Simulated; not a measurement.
# Ba4Zn2As4, r2SCAN: a self-consistent calculation at fixed positions

Program: an electronic-structure code (development build), plane waves with its own PAW datasets. The cell is a known structure type with other elements put in, at an estimated volume. It was generated, and needn't be a real material.

## Input

Lengths are in Å, energies in eV and positions fractional. Keys for the starting density, mixing and convergence are left out.

```yaml
crystal:
  lattice:
    - [4.461427, 0.0, 0.0]
    - [2.230713, -8.454531, 0.0]
    - [0.0, 0.0, -7.823284]
  atoms:
    - { symbol: Ba, position: [0.29573, 0.40854, 0.3946] }
    - { symbol: Ba, position: [0.70427, 0.59146, 0.8946] }
    - { symbol: Ba, position: [0.46203, 0.07594, 0.72941] }
    - { symbol: Ba, position: [0.53797, 0.92406, 0.22941] }
    - { symbol: Zn, position: [0.09416, 0.81168, 0.58027] }
    - { symbol: Zn, position: [0.90584, 0.18832, 0.08027] }
    - { symbol: As, position: [0.06019, 0.87962, 0.92981] }
    - { symbol: As, position: [0.93981, 0.12038, 0.42981] }
    - { symbol: As, position: [0.329, 0.342, 0.99993] }
    - { symbol: As, position: [0.671, 0.658, 0.49993] }
kpoints:
  mp_grid: { grid: [4, 2, 3], shift: [0.0, 0.0, 0.5] }
magnetization:
  spin_polarized: false
scf:
  occupations: { method: methfessel_paxton, width: 0.0525 }
  lower_state_search: "off"
hamiltonian:
  pseudopotentials: { kind: paw }
  xc: r2scan
basis:
  ecutwfc: 500
```

## Result

- Free energy: -49978.4226 eV per cell, -4997.8423 eV per atom (its zero depends on the PAW datasets)
- Energy extrapolated to zero smearing: -49978.4226 eV per cell
- Valence electrons: 124
- k-points at the start of the run: 12
- Spin: not polarised

Electrons near each atom are the smooth valence density's integral over a sphere (radii in Å: Ba 1.40, Zn 1.40, As 1.40). The spheres may overlap, only waves up to 11 Å⁻¹ are summed, and the values aren't ionic charges.

| Atom | Electrons |
|---|---|
| Ba 1 | 7.40 |
| Ba 2 | 7.40 |
| Ba 3 | 7.43 |
| Ba 4 | 7.43 |
| Zn 5 | 11.08 |
| Zn 6 | 11.08 |
| As 7 | 14.12 |
| As 8 | 14.12 |
| As 9 | 14.16 |
| As 10 | 14.16 |

Long-wave Fourier components of the smooth valence density, as the integral over the cell of the density times exp(-iG·r), in electrons:

| h k l | d, Å | Re | Im |
|---|---|---|---|
| 0 1 0 | 8.454 | 14.7 | 0.00 |
| 0 1 1 | 5.742 | -15.7 | -16.2 |
| 0 1 -1 | 5.742 | 15.7 | -16.2 |
| 1 0 0 | 4.314 | 13.3 | 0.00 |
| 1 1 0 | 4.314 | 13.3 | 0.00 |
| 0 2 0 | 4.227 | -11.5 | 0.00 |
| 0 0 2 | 3.912 | 41.6 | 9.47 |
| 1 0 1 | 3.778 | 5.24 | -11.5 |
| 1 0 -1 | 3.778 | -5.24 | -11.5 |
| 1 1 1 | 3.778 | -5.24 | 11.5 |
| 1 1 -1 | 3.778 | 5.24 | 11.5 |
| 0 2 1 | 3.719 | -3.12 | 24.7 |
| 0 2 -1 | 3.719 | 3.12 | 24.7 |
| 0 1 2 | 3.550 | -7.74 | -2.50 |

This state isn't known to be the ground state.
